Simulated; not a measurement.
# HgSnCu2S4, r2SCAN: a self-consistent calculation at fixed positions

Program: an electronic-structure code (development build), plane waves with its own PAW datasets. The cell matches entry 2312276 of the Crystallography Open Database, at 1.015 times its volume per atom.

## Input

Lengths are in Å, energies in eV and positions fractional. Keys for the starting density, mixing and convergence are left out.

```yaml
crystal:
  lattice:
    - [0.0, 5.607243, 0.0]
    - [5.607243, 0.0, 0.0]
    - [2.803621, 2.803621, -5.456706]
  atoms:
    - { symbol: Hg, position: [0.0, 0.0, 0.0] }
    - { symbol: Sn, position: [0.5, 0.5, 0.0] }
    - { symbol: Cu, position: [0.25, 0.75, 0.5] }
    - { symbol: Cu, position: [0.75, 0.25, 0.5] }
    - { symbol: S, position: [0.60342, 0.60342, 0.27356] }
    - { symbol: S, position: [0.39658, 0.87698, 0.72644] }
    - { symbol: S, position: [0.12302, 0.12302, 0.27356] }
    - { symbol: S, position: [0.87698, 0.39658, 0.72644] }
kpoints:
  mp_grid: { grid: [4, 4, 4], shift: [0.0, 0.0, 0.0] }
magnetization:
  spin_polarized: false
scf:
  occupations: { method: fermi_dirac }
  lower_state_search: "off"
hamiltonian:
  pseudopotentials: { kind: paw }
  xc: r2scan
basis:
  ecutwfc: 500
```

## Result

- Free energy: -36755.2393 eV per cell, -4594.4049 eV per atom (its zero depends on the PAW datasets)
- Energy extrapolated to zero smearing: -36755.2329 eV per cell
- Valence electrons: 96
- k-points at the start of the run: 13
- Spin: not polarised

Electrons near each atom are the smooth valence density's integral over a sphere (radii in Å: Hg 1.40, Sn 1.40, Cu 1.40, S 1.32). The spheres may overlap, only waves up to 11 Å⁻¹ are summed, and the values aren't ionic charges.

| Atom | Electrons |
|---|---|
| Hg 1 | 18.58 |
| Sn 2 | 12.31 |
| Cu 3 | 18.64 |
| Cu 4 | 18.64 |
| S 5 | 5.43 |
| S 6 | 5.43 |
| S 7 | 5.43 |
| S 8 | 5.43 |

Long-wave Fourier components of the smooth valence density, as its integral over the cell times exp(-iG·r), in electrons:

| h k l | d, Å | Re | Im |
|---|---|---|---|
| 0 0 1 | 5.457 | -9.03 | 0.00 |
| 0 1 0 | 4.987 | 4.85 | 0.00 |
| 0 1 1 | 4.987 | 4.85 | 0.00 |
| 1 0 0 | 4.987 | 4.85 | 0.00 |
| 1 0 1 | 4.987 | 4.85 | 0.00 |
| 1 1 1 | 3.965 | -7.51 | 0.00 |
| 1 -1 0 | 3.965 | -7.51 | 0.00 |
| 1 1 0 | 3.208 | 51.7 | -11.5 |
| 1 -1 1 | 3.208 | 51.7 | -11.5 |
| 1 1 2 | 3.208 | 51.7 | 11.5 |
| 1 -1 -1 | 3.208 | 51.7 | 11.5 |
| 0 1 -1 | 3.052 | 5.10 | 0.00 |
| 1 0 2 | 3.052 | 5.10 | 0.00 |
| 1 0 -1 | 3.052 | 5.10 | 0.00 |

This state isn't known to be the ground state.
